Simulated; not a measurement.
# Ca2CuO3, PBE: a self-consistent calculation at fixed positions

Program: an electronic-structure code (development build), plane waves with its own PAW datasets. The cell is a slab in vacuum. It was generated, and needn't be a real material.

## Input

Lengths are in Å, energies in eV and positions fractional. Keys for the starting density, mixing and convergence are left out.

```yaml
crystal:
  lattice:
    - [6.650706, 0.0, 0.0]
    - [-0.761701, 3.230026, 0.0]
    - [0.0, 0.0, 20.12253143]
  atoms:
    - { symbol: Ca, position: [0.151651, 0.582275, 0.57758794] }
    - { symbol: Ca, position: [0.590226, 0.286394, 0.51681502] }
    - { symbol: Cu, position: [0.939315, 0.967064, 0.45353909] }
    - { symbol: O, position: [0.667602, 0.814452, 0.42241206] }
    - { symbol: O, position: [0.245431, 0.132721, 0.4806287] }
    - { symbol: O, position: [0.884467, 0.924858, 0.54627546] }
kpoints:
  mp_grid: { grid: [3, 6, 1], shift: [0.0, 0.0, 0.0] }
magnetization:
  spin_polarized: true
scf:
  occupations: { method: fermi_dirac }
hamiltonian:
  pseudopotentials: { kind: paw }
  xc: pbe
efield:
  axis: 3
  dipole_correction: true
basis:
  ecutwfc: 420
```

## Result

- Free energy: -11960.1008 eV per cell, -1993.3501 eV per atom (its zero depends on the PAW datasets)
- Energy extrapolated to zero smearing: -11960.0550 eV per cell
- Valence electrons: 57
- k-points at the start of the run: 10
- Spin: collinear
- Total spin moment of the cell: about -0.9 μB

Electrons near each atom are the smooth valence density's integral over a sphere (radii in Å: Ca 1.40, Cu 1.40, O 0.95). The spheres may overlap, only waves up to 11 Å⁻¹ are summed, and the values aren't ionic charges. The spin moments are the program's own, from other spheres that don't overlap.

| Atom | Electrons | Spin moment, μB |
|---|---|---|
| Ca 1 | 8.42 | 0.01 |
| Ca 2 | 8.46 | 0.01 |
| Cu 3 | 18.79 | -0.40 |
| O 4 | 5.42 | -0.43 |
| O 5 | 5.48 | -0.03 |
| O 6 | 5.58 | -0.11 |

Long-wave Fourier components of the smooth valence density, as its integral over the cell times exp(-iG·r), in electrons:

| h k l | d, Å | Re | Im |
|---|---|---|---|
| 0 0 1 | 20.122 | -53.4 | -1.74 |
| 0 0 2 | 10.061 | 43.6 | 3.75 |
| 0 0 3 | 6.707 | -30.2 | -5.90 |
| 1 0 0 | 6.473 | 15.7 | 7.33 |
| 1 0 1 | 6.162 | -9.55 | -7.64 |
| 1 0 -1 | 6.162 | -19.6 | -6.47 |
| 1 0 2 | 5.444 | 3.06 | 7.88 |
| 1 0 -2 | 5.444 | 20.0 | 4.49 |
| 0 0 4 | 5.031 | 16.0 | 7.79 |
| 1 0 3 | 4.658 | 2.34 | -8.33 |
| 1 0 -3 | 4.658 | -16.4 | -1.10 |
| 0 0 5 | 4.024 | -3.54 | -9.01 |
| 1 0 4 | 3.972 | -5.83 | 9.00 |
| 1 0 -4 | 3.972 | 9.46 | -3.49 |

This state isn't known to be the ground state.
